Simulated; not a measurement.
# NH3, PBE: a self-consistent calculation at fixed positions

Program: an electronic-structure code (development build), plane waves with its own PAW datasets. The system is an isolated atom, molecule or cluster in a periodic box.

## Input

Lengths are in Å, energies in eV and positions fractional. Keys for the starting density, mixing and convergence are left out.

```yaml
crystal:
  lattice:
    - [10.777065, 0.0, 0.0]
    - [0.0, 9.737671, 0.0]
    - [0.0, 0.0, 10.914252]
  atoms:
    - { symbol: "N", position: [0.517307588, 0.522841892, 0.492563567] }
    - { symbol: H, position: [0.55204674, 0.49350286, 0.574280588] }
    - { symbol: H, position: [0.431138619, 0.484184818, 0.485923947] }
    - { symbol: H, position: [0.568861381, 0.477158108, 0.425719412] }
kpoints:
  mp_grid: { grid: [1, 1, 1], shift: [0.0, 0.0, 0.0] }
magnetization:
  spin_polarized: false
scf:
  occupations: { method: fermi_dirac }
  lower_state_search: "off"
hamiltonian:
  pseudopotentials: { kind: paw }
  xc: pbe
basis:
  ecutwfc: 420
```

## Result

- Free energy: -432.6287 eV per cell, -108.1572 eV per atom (its zero depends on the PAW datasets)
- Energy extrapolated to zero smearing: -432.6287 eV per cell
- Valence electrons: 8
- k-points at the start of the run: 1
- Spin: not polarised

Electrons near each atom are the smooth valence density's integral over a sphere (radii in Å: N 1.02, H 0.66). The spheres may overlap, only waves up to 11 Å⁻¹ are summed, and the values aren't ionic charges.

| Atom | Electrons |
|---|---|
| N 1 | 5.46 |
| H 2 | 0.98 |
| H 3 | 0.99 |
| H 4 | 0.96 |

Long-wave Fourier components of the smooth valence density, as its integral over the cell times exp(-iG·r), in electrons:

| h k l | d, Å | Re | Im |
|---|---|---|---|
| 0 0 1 | 10.914 | -7.57 | -0.33 |
| 1 0 0 | 10.777 | -7.52 | 0.83 |
| 0 1 0 | 9.738 | -7.53 | 0.59 |
| 1 0 1 | 7.669 | 7.15 | -0.46 |
| 1 0 -1 | 7.669 | 7.09 | -1.05 |
| 0 1 1 | 7.266 | 7.14 | -0.27 |
| 0 1 -1 | 7.266 | 7.12 | -0.88 |
| 1 1 0 | 7.225 | 7.02 | -1.36 |
| 1 -1 0 | 7.225 | 7.14 | -0.21 |
| 1 1 1 | 6.025 | -6.69 | 0.99 |
| 1 1 -1 | 6.025 | -6.61 | 1.55 |
| 1 -1 1 | 6.025 | -6.80 | -0.12 |
| 1 -1 -1 | 6.025 | -6.76 | 0.41 |
| 0 0 2 | 5.457 | 6.43 | 0.58 |

This state isn't known to be the ground state.
